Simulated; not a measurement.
# IrTm2In8, PBE: a self-consistent calculation at fixed positions

Program: an electronic-structure code (development build), plane waves with its own PAW datasets. The cell is a known structure type with other elements put in, then strained and with its atoms displaced. It was generated, and needn't be a real material.

## Input

Lengths are in Å, energies in eV and positions fractional. Keys for the starting density, mixing and convergence are left out.

```yaml
crystal:
  lattice:
    - [4.704948, 0.002398, 0.003252]
    - [0.002398, 4.713572, 0.001865]
    - [0.008491, 0.004868, 12.306845]
  atoms:
    - { symbol: Ir, position: [0.014519, 0.008665, 0.501877] }
    - { symbol: Tm, position: [0.999841, 0.004148, 0.804231] }
    - { symbol: Tm, position: [0.973808, 0.008543, 0.204099] }
    - { symbol: In, position: [0.489063, 0.005443, 0.004667] }
    - { symbol: In, position: [0.992239, 0.509946, 0.999062] }
    - { symbol: In, position: [0.013264, 0.484861, 0.620115] }
    - { symbol: In, position: [0.51439, 0.962383, 0.622583] }
    - { symbol: In, position: [0.997022, 0.530768, 0.368552] }
    - { symbol: In, position: [0.473481, 0.991379, 0.378144] }
    - { symbol: In, position: [0.49101, 0.500587, 0.8073] }
    - { symbol: In, position: [0.498605, 0.488634, 0.190828] }
kpoints:
  mp_grid: { grid: [4, 4, 2], shift: [0.0, 0.0, 0.5] }
magnetization:
  spin_polarized: false
scf:
  occupations: { method: fermi_dirac }
  lower_state_search: "off"
hamiltonian:
  pseudopotentials: { kind: paw }
  xc: pbe
basis:
  ecutwfc: 420
```

## Result

- Free energy: -82544.6275 eV per cell, -7504.0570 eV per atom (its zero depends on the PAW datasets)
- Energy extrapolated to zero smearing: -82544.2456 eV per cell
- Valence electrons: 167
- k-points at the start of the run: 16
- Spin: not polarised

Electrons near each atom are the smooth valence density's integral over a sphere (radii in Å: Ir 1.40, Tm 1.40, In 1.40). The spheres may overlap, only waves up to 11 Å⁻¹ are summed, and the values aren't ionic charges.

| Atom | Electrons |
|---|---|
| Ir 1 | 15.96 |
| Tm 2 | 20.86 |
| Tm 3 | 20.90 |
| In 4 | 11.39 |
| In 5 | 11.39 |
| In 6 | 11.51 |
| In 7 | 11.50 |
| In 8 | 11.51 |
| In 9 | 11.53 |
| In 10 | 11.44 |
| In 11 | 11.46 |

Long-wave Fourier components of the smooth valence density, as its integral over the cell times exp(-iG·r), in electrons:

| h k l | d, Å | Re | Im |
|---|---|---|---|
| 0 0 1 | 12.307 | -4.25 | -0.99 |
| 0 0 2 | 6.153 | -12.1 | 0.66 |
| 0 1 0 | 4.714 | 31.7 | 1.21 |
| 1 0 0 | 4.705 | 31.6 | -0.35 |
| 0 1 1 | 4.403 | -9.31 | -2.61 |
| 0 1 -1 | 4.401 | -8.50 | -2.00 |
| 1 0 1 | 4.397 | -6.12 | 2.47 |
| 1 0 -1 | 4.393 | -10.8 | 2.88 |
| 0 0 3 | 4.102 | -14.1 | 3.19 |
| 0 1 2 | 3.743 | -3.99 | 2.17 |
| 0 1 -2 | 3.740 | -0.66 | -0.03 |
| 1 0 2 | 3.740 | -0.58 | -1.15 |
| 1 0 -2 | 3.735 | -6.89 | -5.62 |
| 1 1 0 | 3.332 | 11.4 | -0.90 |

This state isn't known to be the ground state.
